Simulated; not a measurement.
# Na3Li2Cl10, PBE: a self-consistent calculation at fixed positions

Program: an electronic-structure code (development build), plane waves with its own PAW datasets. The cell is a crystal's, with a point defect. It was generated, and needn't be a real material.

## Input

Lengths are in Å, energies in eV and positions fractional. Keys for the starting density, mixing and convergence are left out.

```yaml
crystal:
  lattice:
    - [7.457678, -0.010426, 0.038874]
    - [0.021323, 6.758409, 0.020649]
    - [-0.044155, -0.005999, 8.17097]
  atoms:
    - { symbol: Na, position: [0.503794, 0.026735, 0.184928] }
    - { symbol: Na, position: [0.01904, 0.471547, 0.483521] }
    - { symbol: Na, position: [0.900124, 0.540343, 0.923947] }
    - { symbol: Li, position: [0.392006, 0.573775, 0.938539] }
    - { symbol: Li, position: [0.107559, 0.038738, 0.823156] }
    - { symbol: Cl, position: [0.510777, 0.516918, 0.422921] }
    - { symbol: Cl, position: [0.005981, 0.9815, 0.173964] }
    - { symbol: Cl, position: [0.152502, 0.720315, 0.744546] }
    - { symbol: Cl, position: [0.859262, 0.232366, 0.670005] }
    - { symbol: Cl, position: [0.720156, 0.739996, 0.457072] }
    - { symbol: Cl, position: [0.35408, 0.188332, 0.463293] }
    - { symbol: Cl, position: [0.18359, 0.659439, 0.152762] }
    - { symbol: Cl, position: [0.84275, 0.223815, 0.169059] }
    - { symbol: Cl, position: [0.351178, 0.2223, 0.920551] }
    - { symbol: Cl, position: [0.621252, 0.752506, 0.95749] }
kpoints:
  mp_grid: { grid: [3, 3, 3], shift: [0.5, 0.5, 0.0] }
magnetization:
  spin_polarized: false
scf:
  occupations: { method: fermi_dirac }
  lower_state_search: "off"
hamiltonian:
  pseudopotentials: { kind: paw }
  xc: pbe
basis:
  ecutwfc: 420
```

## Result

- Free energy: -15679.6055 eV per cell, -1045.3070 eV per atom (its zero depends on the PAW datasets)
- Energy extrapolated to zero smearing: -15679.4567 eV per cell
- Valence electrons: 103
- k-points at the start of the run: 14
- Spin: not polarised

Electrons near each atom are the smooth valence density's integral over a sphere (radii in Å: Na 1.40, Li 1.40, Cl 1.28). The spheres may overlap, only waves up to 11 Å⁻¹ are summed, and the values aren't ionic charges.

| Atom | Electrons |
|---|---|
| Na 1 | 8.20 |
| Na 2 | 8.22 |
| Na 3 | 8.27 |
| Li 4 | 3.02 |
| Li 5 | 2.70 |
| Cl 6 | 6.04 |
| Cl 7 | 6.20 |
| Cl 8 | 6.22 |
| Cl 9 | 6.16 |
| Cl 10 | 6.10 |
| Cl 11 | 6.07 |
| Cl 12 | 6.15 |
| Cl 13 | 6.26 |
| Cl 14 | 6.19 |
| Cl 15 | 6.25 |

Long-wave Fourier components of the smooth valence density, as its integral over the cell times exp(-iG·r), in electrons:

| h k l | d, Å | Re | Im |
|---|---|---|---|
| 0 0 1 | 8.171 | 6.35 | -6.77 |
| 1 0 0 | 7.458 | 6.87 | 0.57 |
| 0 1 0 | 6.758 | -7.36 | 0.73 |
| 1 0 -1 | 5.509 | -2.37 | -9.44 |
| 1 0 1 | 5.508 | 1.63 | 6.91 |
| 0 1 1 | 5.214 | 6.65 | -3.37 |
| 0 1 -1 | 5.202 | 9.30 | 15.6 |
| 1 1 0 | 5.012 | -11.3 | -1.65 |
| 1 -1 0 | 5.004 | -8.91 | -2.07 |
| 1 1 1 | 4.276 | 6.34 | 0.29 |
| 1 -1 -1 | 4.271 | -7.63 | -3.31 |
| 1 1 -1 | 4.270 | -1.92 | 0.20 |
| 1 -1 1 | 4.264 | -0.11 | -1.47 |
| 0 0 2 | 4.085 | 10.2 | 3.39 |

This state isn't known to be the ground state.
